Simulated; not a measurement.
# F6NaBiCs2, revPBE0: a self-consistent calculation at fixed positions

Program: an electronic-structure code (development build), plane waves with its own PAW datasets. The cell matches entry 1525828 of the Crystallography Open Database, at 0.974 times its volume per atom.

## Input

Lengths are in Å, energies in eV and positions fractional. Keys for the starting density, mixing and convergence are left out.

```yaml
crystal:
  lattice:
    - [0.0, 4.554828, 4.554828]
    - [4.554828, 0.0, 4.554828]
    - [4.554828, 4.554828, 0.0]
  atoms:
    - { symbol: F, position: [0.76, 0.24, 0.24] }
    - { symbol: F, position: [0.24, 0.76, 0.24] }
    - { symbol: F, position: [0.24, 0.76, 0.76] }
    - { symbol: F, position: [0.76, 0.24, 0.76] }
    - { symbol: F, position: [0.24, 0.24, 0.76] }
    - { symbol: F, position: [0.76, 0.76, 0.24] }
    - { symbol: Na, position: [0.5, 0.5, 0.5] }
    - { symbol: Bi, position: [0.0, 0.0, 0.0] }
    - { symbol: Cs, position: [0.25, 0.25, 0.25] }
    - { symbol: Cs, position: [0.75, 0.75, 0.75] }
kpoints:
  mp_grid: { grid: [2, 2, 2], shift: [0, 0, 0] }
magnetization:
  spin_polarized: false
scf:
  occupations: { method: cold, width: 0.1489 }
hamiltonian:
  pseudopotentials: { kind: paw }
  xc: revpbe0
basis:
  ecutwfc: 420
```

## Result

The hybrid ran on the mesh above. Its free energy and density were then corrected to a 4×4×4 mesh, by adding the change that a revPBE run showed between the two meshes.

- Free energy: -30119.0861 eV per cell, -3011.9086 eV per atom (its zero depends on the PAW datasets)
- Valence electrons: 84
- k-points at the start of the run: 3
- Spin: not polarised

Electrons near each atom are the smooth valence density's integral over a sphere (radii in Å: F 0.96, Na 1.40, Bi 1.40, Cs 1.40). The spheres may overlap, only waves up to 11 Å⁻¹ are summed, and the values aren't ionic charges.

| Atom | Electrons |
|---|---|
| F 1 | 6.76 |
| F 2 | 6.76 |
| F 3 | 6.76 |
| F 4 | 6.76 |
| F 5 | 6.76 |
| F 6 | 6.76 |
| Na 7 | 8.30 |
| Bi 8 | 12.78 |
| Cs 9 | 6.71 |
| Cs 10 | 6.71 |

Long-wave Fourier components of the smooth valence density, as its integral over the cell times exp(-iG·r), in electrons:

| h k l | d, Å | Re | Im |
|---|---|---|---|
| 0 0 1 | 5.260 | 6.13 | 0.00 |
| 0 1 0 | 5.260 | 6.13 | 0.00 |
| 1 0 0 | 5.260 | 6.13 | 0.00 |
| 1 1 1 | 5.260 | 6.13 | 0.00 |
| 0 1 1 | 4.555 | 20.6 | 0.00 |
| 1 0 1 | 4.555 | 20.6 | 0.00 |
| 1 1 0 | 4.555 | 20.6 | 0.00 |
| 0 1 -1 | 3.221 | 10.8 | 0.00 |
| 1 0 -1 | 3.221 | 10.8 | 0.00 |
| 1 1 2 | 3.221 | 10.8 | 0.00 |
| 1 2 1 | 3.221 | 10.8 | 0.00 |
| 1 -1 0 | 3.221 | 10.8 | 0.00 |
| 2 1 1 | 3.221 | 10.8 | 0.00 |
| 0 1 2 | 2.747 | 0.09 | 0.00 |

This state isn't known to be the ground state.
